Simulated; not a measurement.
# C4Cd2N4, BLYP: a self-consistent calculation at fixed positions

Program: an electronic-structure code (development build), plane waves with its own PAW datasets. The cell is a known structure type with other elements put in, then strained and with its atoms displaced. It was generated, and needn't be a real material.

## Input

Lengths are in Å, energies in eV and positions fractional. Keys for the starting density, mixing and convergence are left out.

```yaml
crystal:
  lattice:
    - [6.569098, 0.021188, -0.026218]
    - [0.021188, 6.519497, -0.027968]
    - [-0.026218, -0.027968, 6.516059]
  atoms:
    - { symbol: C, position: [0.179713, 0.196698, 0.185057] }
    - { symbol: C, position: [0.187549, 0.822761, 0.811529] }
    - { symbol: C, position: [0.800793, 0.806242, 0.189679] }
    - { symbol: C, position: [0.817814, 0.190282, 0.811766] }
    - { symbol: Cd, position: [0.99792, 0.007942, 0.992916] }
    - { symbol: Cd, position: [0.494702, 0.493541, 0.515836] }
    - { symbol: "N", position: [0.303555, 0.292899, 0.307716] }
    - { symbol: "N", position: [0.288009, 0.697158, 0.701168] }
    - { symbol: "N", position: [0.711968, 0.688831, 0.297946] }
    - { symbol: "N", position: [0.68356, 0.303142, 0.700917] }
kpoints:
  mp_grid: { grid: [3, 3, 3], shift: [0.0, 0.5, 0.5] }
magnetization:
  spin_polarized: false
scf:
  occupations: { method: fermi_dirac }
  lower_state_search: "off"
hamiltonian:
  pseudopotentials: { kind: paw }
  xc: blyp
basis:
  ecutwfc: 420
```

## Result

- Free energy: -19083.7641 eV per cell, -1908.3764 eV per atom (its zero depends on the PAW datasets)
- Energy extrapolated to zero smearing: -19083.7641 eV per cell
- Valence electrons: 76
- k-points at the start of the run: 14
- Spin: not polarised

Electrons near each atom are the smooth valence density's integral over a sphere (radii in Å: C 1.06, Cd 1.40, N 1.02). The spheres may overlap, only waves up to 11 Å⁻¹ are summed, and the values aren't ionic charges.

| Atom | Electrons |
|---|---|
| C 1 | 4.08 |
| C 2 | 4.18 |
| C 3 | 4.37 |
| C 4 | 3.93 |
| Cd 5 | 19.13 |
| Cd 6 | 18.63 |
| N 7 | 4.99 |
| N 8 | 5.05 |
| N 9 | 5.18 |
| N 10 | 4.92 |

Long-wave Fourier components of the smooth valence density, as the integral over the cell of the density times exp(-iG·r), in electrons:

| h k l | d, Å | Re | Im |
|---|---|---|---|
| 1 0 0 | 6.569 | -0.08 | -0.36 |
| 0 1 0 | 6.519 | -0.70 | -1.89 |
| 0 0 1 | 6.516 | -0.30 | 2.60 |
| 1 0 -1 | 4.644 | 35.6 | 2.06 |
| 1 1 0 | 4.642 | 35.9 | 0.71 |
| 0 1 -1 | 4.628 | 36.1 | 0.59 |
| 1 -1 0 | 4.612 | 36.6 | -0.28 |
| 1 0 1 | 4.608 | 36.9 | -0.07 |
| 0 1 1 | 4.589 | 36.3 | -0.57 |
| 1 1 -1 | 3.802 | 1.17 | -26.8 |
| 1 -1 1 | 3.765 | 0.38 | -17.8 |
| 1 -1 -1 | 3.764 | 0.05 | 21.1 |
| 1 1 1 | 3.760 | -0.26 | 22.2 |
| 2 0 0 | 3.284 | 10.1 | 0.57 |

This state isn't known to be the ground state.
